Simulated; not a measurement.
# O8B4Br2La2, a composed functional: a self-consistent calculation at fixed positions

Program: an electronic-structure code (development build), plane waves with its own PAW datasets. The cell is a known structure type with other elements put in, at an estimated volume. It was generated, and needn't be a real material.

## Input

Lengths are in Å, energies in eV and positions fractional. Keys for the starting density, mixing and convergence are left out.

```yaml
crystal:
  lattice:
    - [4.293607, 0.0, 0.0]
    - [2.062253, 6.388301, 0.0]
    - [0.110463, 1.166873, 8.223181]
  atoms:
    - { symbol: O, position: [0.5232, 0.6249, 0.1813] }
    - { symbol: O, position: [0.4768, 0.3751, 0.8187] }
    - { symbol: B, position: [0.4369, 0.4376, 0.1923] }
    - { symbol: B, position: [0.5631, 0.5624, 0.8077] }
    - { symbol: O, position: [0.6348, 0.2359, 0.2072] }
    - { symbol: O, position: [0.3652, 0.7641, 0.7928] }
    - { symbol: B, position: [0.8375, 0.6491, 0.1466] }
    - { symbol: B, position: [0.1625, 0.3509, 0.8534] }
    - { symbol: O, position: [0.1009, 0.464, 0.1761] }
    - { symbol: O, position: [0.8991, 0.536, 0.8239] }
    - { symbol: O, position: [0.8383, 0.8465, 0.081] }
    - { symbol: O, position: [0.1617, 0.1535, 0.919] }
    - { symbol: Br, position: [0.853, 0.79676, 0.45737] }
    - { symbol: Br, position: [0.147, 0.20324, 0.54263] }
    - { symbol: La, position: [0.21524, 0.03111, 0.22261] }
    - { symbol: La, position: [0.78476, 0.96889, 0.77739] }
kpoints:
  mp_grid: { grid: [5, 3, 3], shift: [0.5, 0.5, 0.0] }
magnetization:
  spin_polarized: false
scf:
  occupations: { method: fermi_dirac }
  lower_state_search: "off"
hamiltonian:
  pseudopotentials: { kind: paw }
  xc: { exchange: r2scan, correlation: pbe }
basis:
  ecutwfc: 500
```

## Result

- Free energy: -23313.6243 eV per cell, -1457.1015 eV per atom (its zero depends on the PAW datasets)
- Energy extrapolated to zero smearing: -23313.6243 eV per cell
- Valence electrons: 96
- k-points at the start of the run: 23
- Spin: not polarised

Electrons near each atom are the smooth valence density's integral over a sphere (radii in Å: O 0.95, B 1.15, Br 1.40, La 1.40). The spheres may overlap, only waves up to 11 Å⁻¹ are summed, and the values aren't ionic charges.

| Atom | Electrons |
|---|---|
| O 1 | 6.04 |
| O 2 | 6.04 |
| B 3 | 5.16 |
| B 4 | 5.16 |
| O 5 | 5.93 |
| O 6 | 5.93 |
| B 7 | 5.06 |
| B 8 | 5.06 |
| O 9 | 6.07 |
| O 10 | 6.07 |
| O 11 | 5.91 |
| O 12 | 5.91 |
| Br 13 | 6.21 |
| Br 14 | 6.21 |
| La 15 | 8.03 |
| La 16 | 8.03 |

Long-wave Fourier components of the smooth valence density, as its integral over the cell times exp(-iG·r), in electrons:

| h k l | d, Å | Re | Im |
|---|---|---|---|
| 0 0 1 | 8.223 | 19.3 | 0.00 |
| 0 1 0 | 6.325 | 1.12 | 0.00 |
| 0 1 1 | 5.393 | -6.01 | 0.00 |
| 0 1 -1 | 4.704 | -4.84 | 0.00 |
| 0 0 2 | 4.112 | -23.5 | 0.00 |
| 1 0 0 | 4.084 | 3.27 | 0.00 |
| 1 1 0 | 4.046 | -6.09 | 0.00 |
| 1 1 1 | 3.719 | 1.12 | 0.00 |
| 1 0 -1 | 3.704 | -1.95 | 0.00 |
| 0 1 2 | 3.692 | 9.96 | 0.00 |
| 1 0 1 | 3.614 | -1.69 | 0.00 |
| 1 1 -1 | 3.548 | -1.00 | 0.00 |
| 0 1 -2 | 3.245 | 4.86 | 0.00 |
| 0 2 0 | 3.163 | -0.67 | 0.00 |

This state isn't known to be the ground state.
